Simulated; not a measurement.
# Cd2Br6Cs2, r2SCAN +U: a self-consistent calculation at fixed positions

Program: an electronic-structure code (development build), plane waves with its own PAW datasets. The cell is a crystal's, with a point defect. It was generated, and needn't be a real material. It carries a charge of -1 e.

## Input

Lengths are in Å, energies in eV and positions fractional. Keys for the starting density, mixing and convergence are left out.

```yaml
crystal:
  lattice:
    - [3.409209, 6.142851, -0.154207]
    - [-3.487541, 6.188076, 0.092527]
    - [-0.212054, -0.030606, 6.06991]
  atoms:
    - { symbol: Cd, position: [0.996366, 0.029317, 0.994398] }
    - { symbol: Br, position: [0.017949, 0.985408, 0.482652] }
    - { symbol: Br, position: [0.199524, 0.631643, 0.229839] }
    - { symbol: Br, position: [0.385019, 0.810813, 0.754338] }
    - { symbol: Cd, position: [0.171265, 0.229769, 0.267254] }
    - { symbol: Br, position: [0.771946, 0.413563, 0.765516] }
    - { symbol: Br, position: [0.648351, 0.179683, 0.251383] }
    - { symbol: Br, position: [0.822726, 0.782328, 0.757285] }
    - { symbol: Cs, position: [0.672169, 0.643269, 0.243224] }
    - { symbol: Cs, position: [0.33951, 0.343533, 0.749923] }
kpoints:
  mp_grid: { grid: [3, 3, 3], shift: [0.0, 0.5, 0.5] }
magnetization:
  spin_polarized: false
scf:
  occupations: { method: methfessel_paxton, width: 0.014 }
  lower_state_search: "off"
hamiltonian:
  pseudopotentials: { kind: paw }
  xc: r2scan
  hubbard:
    projectors: all-electron-ortho-atomic
    sites: [{ species: Br, l: p, u_eff: 6.05 }]
total_charge: -1
basis:
  ecutwfc: 500
```

## Result

- Free energy: -44655.0049 eV per cell, -4465.5005 eV per atom (its zero depends on the PAW datasets)
- Energy extrapolated to zero smearing: -44655.0049 eV per cell
- Valence electrons: 101
- k-points at the start of the run: 14
- Spin: not polarised

Electrons near each atom are the smooth valence density's integral over a sphere (radii in Å: Cd 1.40, Br 1.40, Cs 1.40). The spheres may overlap, only waves up to 11 Å⁻¹ are summed, and the values aren't ionic charges.

| Atom | Electrons |
|---|---|
| Cd 1 | 18.61 |
| Br 2 | 6.40 |
| Br 3 | 6.36 |
| Br 4 | 6.33 |
| Cd 5 | 18.73 |
| Br 6 | 6.38 |
| Br 7 | 6.33 |
| Br 8 | 6.33 |
| Cs 9 | 6.75 |
| Cs 10 | 6.74 |

Eigenvalues of the Hubbard occupation matrices (for one spin):

- Br 2 4p: 0.77 0.96 0.98
- Br 3 4p: 0.94 0.97 0.98
- Br 4 4p: 0.87 0.96 0.98
- Br 6 4p: 0.91 0.97 0.98
- Br 7 4p: 0.89 0.96 0.98
- Br 8 4p: 0.95 0.97 0.98

Long-wave Fourier components of the smooth valence density, as the integral over the cell of the density times exp(-iG·r), in electrons:

| h k l | d, Å | Re | Im |
|---|---|---|---|
| 1 1 0 | 6.165 | 8.59 | -10.5 |
| 0 0 1 | 6.058 | 12.2 | -11.8 |
| 0 1 0 | 6.045 | 14.6 | -13.6 |
| 1 0 0 | 5.976 | 22.7 | -9.42 |
| 0 1 1 | 4.406 | -4.93 | -2.72 |
| 1 0 -1 | 4.404 | 22.9 | 9.89 |
| 1 1 -1 | 4.344 | 17.4 | -9.90 |
| 1 1 1 | 4.298 | 8.19 | 6.63 |
| 0 1 -1 | 4.162 | 24.8 | 0.77 |
| 1 0 1 | 4.120 | -1.21 | -4.74 |
| 1 2 0 | 3.550 | 12.9 | 4.77 |
| 2 1 0 | 3.508 | 9.63 | 3.42 |
| 1 -1 0 | 3.442 | 30.0 | 5.59 |
| 1 2 1 | 3.100 | 21.2 | 1.66 |

This state isn't known to be the ground state.
